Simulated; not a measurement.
# Fe2F6Cs2, PBE: a self-consistent calculation at fixed positions

Program: an electronic-structure code (development build), plane waves with its own PAW datasets. The cell is a known structure type with other elements put in, at an estimated volume. It was generated, and needn't be a real material.

## Input

Lengths are in Å, energies in eV and positions fractional. Keys for the starting density, mixing and convergence are left out.

```yaml
crystal:
  lattice:
    - [0.0, 4.27837539, 4.27837539]
    - [4.27837539, 0.0, 4.27837539]
    - [4.27837539, 4.27837539, 0.0]
  symmetry: { detect: false, time_reversal: true }
  atoms:
    - { symbol: Fe, position: [0.0, 0.0, 0.0], spin: 4.0 }
    - { symbol: Fe, position: [0.5, 0.5, 0.5], spin: -4.0 }
    - { symbol: F, position: [0.75, 0.25, 0.25] }
    - { symbol: F, position: [0.25, 0.75, 0.75] }
    - { symbol: F, position: [0.25, 0.75, 0.25] }
    - { symbol: F, position: [0.75, 0.25, 0.75] }
    - { symbol: F, position: [0.25, 0.25, 0.75] }
    - { symbol: F, position: [0.75, 0.75, 0.25] }
    - { symbol: Cs, position: [0.25, 0.25, 0.25] }
    - { symbol: Cs, position: [0.75, 0.75, 0.75] }
kpoints:
  mp_grid: { grid: [4, 4, 4], shift: [0.0, 0.0, 0.0] }
magnetization:
  spin_polarized: true
scf:
  occupations: { method: fermi_dirac, width: 0.0137 }
hamiltonian:
  pseudopotentials: { kind: paw }
  xc: pbe
basis:
  ecutwfc: 420
```

## Result

- Free energy: -25158.3512 eV per cell, -2515.8351 eV per atom (its zero depends on the PAW datasets)
- Energy extrapolated to zero smearing: -25158.3512 eV per cell
- Valence electrons: 92
- k-points at the start of the run: 36
- Spin: collinear
- Total spin moment of the cell: about 0.0 μB

Electrons near each atom are the smooth valence density's integral over a sphere (radii in Å: Fe 1.40, F 0.96, Cs 1.40). The spheres may overlap, only waves up to 11 Å⁻¹ are summed, and the values aren't ionic charges. The spin moments are the program's own, from other spheres that don't overlap.

| Atom | Electrons | Spin moment, μB |
|---|---|---|
| Fe 1 | 15.12 | 3.40 |
| Fe 2 | 15.13 | -3.40 |
| F 3 | 6.70 | -0.01 |
| F 4 | 6.70 | -0.01 |
| F 5 | 6.70 | 0.00 |
| F 6 | 6.70 | 0.00 |
| F 7 | 6.70 | 0.01 |
| F 8 | 6.70 | 0.01 |
| Cs 9 | 6.76 | 0.00 |
| Cs 10 | 6.76 | 0.00 |

Long-wave Fourier components of the smooth valence density, as its integral over the cell times exp(-iG·r), in electrons:

| h k l | d, Å | Re | Im |
|---|---|---|---|
| 0 1 0 | 4.940 | -0.03 | 0.00 |
| 1 1 1 | 4.940 | 0.03 | 0.00 |
| 0 1 1 | 4.278 | 28.5 | 0.00 |
| 1 0 1 | 4.278 | 28.5 | 0.00 |
| 1 1 0 | 4.278 | 28.5 | 0.00 |
| 0 1 -1 | 3.025 | 17.6 | 0.00 |
| 1 0 -1 | 3.025 | 17.7 | 0.00 |
| 1 1 2 | 3.025 | 17.6 | 0.00 |
| 1 2 1 | 3.025 | 17.7 | 0.00 |
| 1 -1 0 | 3.025 | 17.8 | 0.00 |
| 2 1 1 | 3.025 | 17.8 | 0.00 |
| 0 1 2 | 2.580 | -0.05 | 0.00 |
| 0 2 1 | 2.580 | -0.15 | 0.00 |
| 1 1 -1 | 2.580 | 0.05 | 0.00 |

This state isn't known to be the ground state.
